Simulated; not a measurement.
# IrSi3La, r2SCAN: a self-consistent calculation at fixed positions

Program: an electronic-structure code (development build), plane waves with its own PAW datasets. The cell is strained, with displaced atoms. It was generated, and needn't be a real material.

## Input

Lengths are in Å, energies in eV and positions fractional. Keys for the starting density, mixing and convergence are left out.

```yaml
crystal:
  lattice:
    - [0.088067, 4.203427, -0.025971]
    - [4.275201, 0.088067, -0.045648]
    - [2.234072, 2.175582, -4.983336]
  atoms:
    - { symbol: Ir, position: [0.028657, 0.990188, 0.990551] }
    - { symbol: Si, position: [0.741235, 0.759877, 0.497428] }
    - { symbol: Si, position: [0.587698, 0.105876, 0.795589] }
    - { symbol: Si, position: [0.110646, 0.604638, 0.774555] }
    - { symbol: La, position: [0.318655, 0.354961, 0.32458] }
kpoints:
  mp_grid: { grid: [5, 5, 4], shift: [0.5, 0.0, 0.0] }
magnetization:
  spin_polarized: false
scf:
  occupations: { method: fermi_dirac }
  lower_state_search: "off"
hamiltonian:
  pseudopotentials: { kind: paw }
  xc: r2scan
basis:
  ecutwfc: 500
```

## Result

- Free energy: -20134.5734 eV per cell, -4026.9147 eV per atom (its zero depends on the PAW datasets)
- Energy extrapolated to zero smearing: -20134.5492 eV per cell
- Valence electrons: 40
- k-points at the start of the run: 51
- Spin: not polarised

Electrons near each atom are the smooth valence density's integral over a sphere (radii in Å: Ir 1.40, Si 1.40, La 1.40). The spheres may overlap, only waves up to 11 Å⁻¹ are summed, and the values aren't ionic charges.

| Atom | Electrons |
|---|---|
| Ir 1 | 16.49 |
| Si 2 | 3.60 |
| Si 3 | 3.91 |
| Si 4 | 3.72 |
| La 5 | 8.28 |

Long-wave Fourier components of the smooth valence density, as its integral over the cell times exp(-iG·r), in electrons:

| h k l | d, Å | Re | Im |
|---|---|---|---|
| 0 0 1 | 4.946 | 9.09 | -0.82 |
| 0 1 1 | 3.952 | 9.96 | 4.70 |
| 0 1 0 | 3.892 | 8.91 | -1.93 |
| 1 0 1 | 3.883 | 8.82 | 1.11 |
| 1 0 0 | 3.850 | 9.46 | -5.79 |
| 1 1 1 | 3.059 | 13.1 | -0.72 |
| 1 -1 0 | 2.935 | 12.1 | -1.47 |
| 0 1 2 | 2.637 | 11.8 | 2.32 |
| 1 1 2 | 2.629 | 6.38 | -4.07 |
| 1 0 2 | 2.608 | 11.4 | 0.73 |
| 0 1 -1 | 2.584 | 11.4 | -1.28 |
| 1 0 -1 | 2.579 | 10.9 | -2.53 |
| 1 1 0 | 2.575 | 6.01 | 2.66 |
| 1 -1 -1 | 2.531 | 5.17 | 0.64 |

This state isn't known to be the ground state.
